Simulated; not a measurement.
# Se4Nb2Na2, PBE with spin-orbit coupling: a self-consistent calculation at fixed positions

Program: an electronic-structure code (development build), plane waves with its own PAW datasets. The cell is strained, with displaced atoms. It was generated, and needn't be a real material.

## Input

Lengths are in Å, energies in eV and positions fractional. Keys for the starting density, mixing and convergence are left out.

```yaml
crystal:
  lattice:
    - [1.690266, 2.926965, -0.002594]
    - [-1.690187, 2.92692, -0.008489]
    - [0.026059, -0.028285, 14.975782]
  atoms:
    - { symbol: Se, position: [0.320742, 0.333838, 0.142557] }
    - { symbol: Se, position: [0.666837, 0.673435, 0.638199] }
    - { symbol: Se, position: [0.314511, 0.34318, 0.363818] }
    - { symbol: Se, position: [0.646358, 0.655249, 0.855625] }
    - { symbol: Nb, position: [0.008979, 0.025269, 0.255428], spin: 1, spin_axis: [0.00174, -0.00189, 1.0] }
    - { symbol: Nb, position: [0.006154, 0.982202, 0.754202], spin: 1, spin_axis: [0.00174, -0.00189, 1.0] }
    - { symbol: Na, position: [0.011128, 0.998654, 0.99367] }
    - { symbol: Na, position: [0.9631, 0.018046, 0.497822] }
kpoints:
  mp_grid: { grid: [6, 6, 2], shift: [0.0, 0.0, 0.0] }
magnetization:
  noncollinear: true
  spin_orbit: true
scf:
  occupations: { method: cold, width: 0.0264 }
hamiltonian:
  pseudopotentials: { kind: paw_fr }
  xc: pbe
basis:
  ecutwfc: 420
```

## Result

- Free energy: -33963.4906 eV per cell, -4245.4363 eV per atom (its zero depends on the PAW datasets)
- Energy extrapolated to zero smearing: -33963.4906 eV per cell
- Valence electrons: 108
- k-points at the start of the run: 72
- Spin: spinor wavefunctions, with every site's spin moment under 0.01 μB

Electrons near each atom are the smooth valence density's integral over a sphere (radii in Å: Se 1.40, Nb 1.40, Na 1.40). The spheres may overlap, only waves up to 11 Å⁻¹ are summed, and the values aren't ionic charges.

| Atom | Electrons |
|---|---|
| Se 1 | 15.27 |
| Se 2 | 15.24 |
| Se 3 | 15.37 |
| Se 4 | 15.47 |
| Nb 5 | 11.59 |
| Nb 6 | 11.65 |
| Na 7 | 8.36 |
| Na 8 | 8.41 |

Long-wave Fourier components of the smooth valence density, as its integral over the cell times exp(-iG·r), in electrons:

| h k l | d, Å | Re | Im |
|---|---|---|---|
| 0 0 1 | 14.976 | -1.07 | 0.47 |
| 0 0 2 | 7.488 | -17.8 | 2.26 |
| 0 0 3 | 4.992 | -1.38 | -0.29 |
| 0 0 4 | 3.744 | -14.9 | -0.39 |
| 0 0 5 | 2.995 | 3.72 | 0.49 |
| 1 0 0 | 2.927 | 5.47 | -1.28 |
| 0 1 0 | 2.927 | 3.91 | -0.81 |
| 1 1 0 | 2.927 | 5.02 | -1.95 |
| 0 1 -1 | 2.876 | 29.7 | -0.10 |
| 1 1 -1 | 2.875 | -24.7 | -4.29 |
| 1 0 1 | 2.874 | -29.1 | -4.48 |
| 1 0 -1 | 2.872 | 28.0 | -0.06 |
| 1 1 1 | 2.870 | 28.1 | 0.48 |
| 0 1 1 | 2.870 | -29.6 | 0.66 |

This state isn't known to be the ground state.
